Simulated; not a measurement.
# Ba2BiDyO6, PBE: a self-consistent calculation at fixed positions

Program: an electronic-structure code (development build), plane waves with its own PAW datasets. The cell is disordered. It was generated, and needn't be a real material.

## Input

Lengths are in Å, energies in eV and positions fractional. Keys for the starting density, mixing and convergence are left out.

```yaml
crystal:
  lattice:
    - [5.090666, -0.474771, -0.47055]
    - [-0.694834, 5.250466, 0.313997]
    - [0.157097, -0.440036, 6.417498]
  atoms:
    - { symbol: Ba, position: [0.165531, 0.321632, 0.882352] }
    - { symbol: Ba, position: [0.586265, 0.922279, 0.0853] }
    - { symbol: Bi, position: [0.30313, 0.262754, 0.361922] }
    - { symbol: Dy, position: [0.839475, 0.603897, 0.503115] }
    - { symbol: O, position: [0.164517, 0.601212, 0.227326] }
    - { symbol: O, position: [0.937136, 0.088938, 0.528646] }
    - { symbol: O, position: [0.460226, 0.719781, 0.696747] }
    - { symbol: O, position: [0.549483, 0.927776, 0.494291] }
    - { symbol: O, position: [0.852699, 0.55037, 0.093046] }
    - { symbol: O, position: [0.243962, 0.92623, 0.657215] }
kpoints:
  mp_grid: { grid: [4, 4, 3], shift: [0.0, 0.5, 0.0] }
magnetization:
  spin_polarized: false
scf:
  occupations: { method: fermi_dirac }
  lower_state_search: "off"
hamiltonian:
  pseudopotentials: { kind: paw }
  xc: pbe
basis:
  ecutwfc: 420
```

## Result

- Free energy: -38294.5644 eV per cell, -3829.4564 eV per atom (its zero depends on the PAW datasets)
- Energy extrapolated to zero smearing: -38294.1160 eV per cell
- Valence electrons: 91
- k-points at the start of the run: 24
- Spin: not polarised

Electrons near each atom are the smooth valence density's integral over a sphere (radii in Å: Ba 1.40, Bi 1.40, Dy 1.40, O 0.95). The spheres may overlap, only waves up to 11 Å⁻¹ are summed, and the values aren't ionic charges.

| Atom | Electrons |
|---|---|
| Ba 1 | 7.50 |
| Ba 2 | 7.46 |
| Bi 3 | 12.98 |
| Dy 4 | 17.86 |
| O 5 | 5.56 |
| O 6 | 5.51 |
| O 7 | 5.51 |
| O 8 | 5.47 |
| O 9 | 5.49 |
| O 10 | 5.47 |

Long-wave Fourier components of the smooth valence density, as its integral over the cell times exp(-iG·r), in electrons:

| h k l | d, Å | Re | Im |
|---|---|---|---|
| 0 0 1 | 6.420 | -24.4 | -6.07 |
| 0 1 0 | 5.165 | -7.37 | 7.78 |
| 1 0 0 | 4.990 | 3.52 | -2.66 |
| 1 -1 0 | 4.084 | 2.20 | -3.40 |
| 0 1 -1 | 4.077 | 4.80 | -11.3 |
| 1 0 -1 | 4.071 | -3.03 | -4.24 |
| 0 1 1 | 3.974 | -6.58 | 2.14 |
| 1 0 1 | 3.821 | -3.07 | -6.00 |
| 1 -1 -1 | 3.498 | -2.94 | 11.3 |
| 1 -1 1 | 3.396 | -11.2 | 11.2 |
| 1 1 0 | 3.239 | -27.3 | -9.02 |
| 0 0 2 | 3.210 | 14.9 | -5.69 |
| 1 1 -1 | 2.963 | -6.42 | -5.28 |
| 1 1 1 | 2.826 | 18.2 | 15.4 |

This state isn't known to be the ground state.
